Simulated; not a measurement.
# PtS2Cu, HSE06: a self-consistent calculation at fixed positions

Program: an electronic-structure code (development build), plane waves with its own PAW datasets. The cell is a known structure type with other elements put in, at an estimated volume. It was generated, and needn't be a real material.

## Input

Lengths are in Å, energies in eV and positions fractional. Keys for the starting density, mixing and convergence are left out.

```yaml
crystal:
  lattice:
    - [1.71095898, 2.96346721, 0.0]
    - [-1.71095898, 2.96346721, 0.0]
    - [0.0, -1.97564547, 6.71233726]
  atoms:
    - { symbol: Pt, position: [0.0, 0.0, 0.0] }
    - { symbol: S, position: [0.142, 0.142, 0.426] }
    - { symbol: S, position: [0.26, 0.26, 0.78] }
    - { symbol: Cu, position: [0.858, 0.858, 0.574], spin: 1.0 }
kpoints:
  mp_grid: { grid: [4, 4, 2], shift: [0, 0, 0] }
magnetization:
  spin_polarized: true
scf:
  occupations: { method: gaussian, width: 0.2453 }
hamiltonian:
  pseudopotentials: { kind: paw }
  xc: hse06
basis:
  ecutwfc: 420
```

## Result

The hybrid ran on the mesh above. Its free energy and density were then corrected to a 6×6×3 mesh, by adding the change that a PBE run showed between the two meshes.

- Free energy: -20952.5885 eV per cell, -5238.1471 eV per atom (its zero depends on the PAW datasets)
- Valence electrons: 49
- k-points at the start of the run: 14
- Spin: collinear, with every site's spin moment under 0.01 μB

Electrons near each atom are the smooth valence density's integral over a sphere (radii in Å: Pt 1.40, S 1.32, Cu 1.40). The spheres may overlap, only waves up to 11 Å⁻¹ are summed, and the values aren't ionic charges.

| Atom | Electrons |
|---|---|
| Pt 1 | 16.85 |
| S 2 | 5.47 |
| S 3 | 5.52 |
| Cu 4 | 19.21 |

Long-wave Fourier components of the smooth valence density, as its integral over the cell times exp(-iG·r), in electrons:

| h k l | d, Å | Re | Im |
|---|---|---|---|
| 0 0 1 | 6.712 | -3.43 | 10.6 |
| 0 0 2 | 3.356 | 20.1 | -8.60 |
| 1 1 -1 | 2.932 | 21.1 | -6.95 |
| 0 1 0 | 2.932 | 21.1 | 6.95 |
| 1 0 0 | 2.932 | 21.1 | 6.95 |
| 0 1 -1 | 2.843 | 4.53 | -12.0 |
| 1 0 -1 | 2.843 | 4.53 | -12.0 |
| 1 1 0 | 2.843 | 4.52 | 12.0 |
| 0 1 1 | 2.554 | -2.99 | -5.18 |
| 1 0 1 | 2.554 | -2.99 | -5.18 |
| 1 1 -2 | 2.554 | -2.99 | 5.18 |
| 0 1 -2 | 2.387 | 4.43 | 12.4 |
| 1 0 -2 | 2.387 | 4.43 | 12.4 |
| 1 1 1 | 2.387 | 4.43 | -12.4 |

This state isn't known to be the ground state.
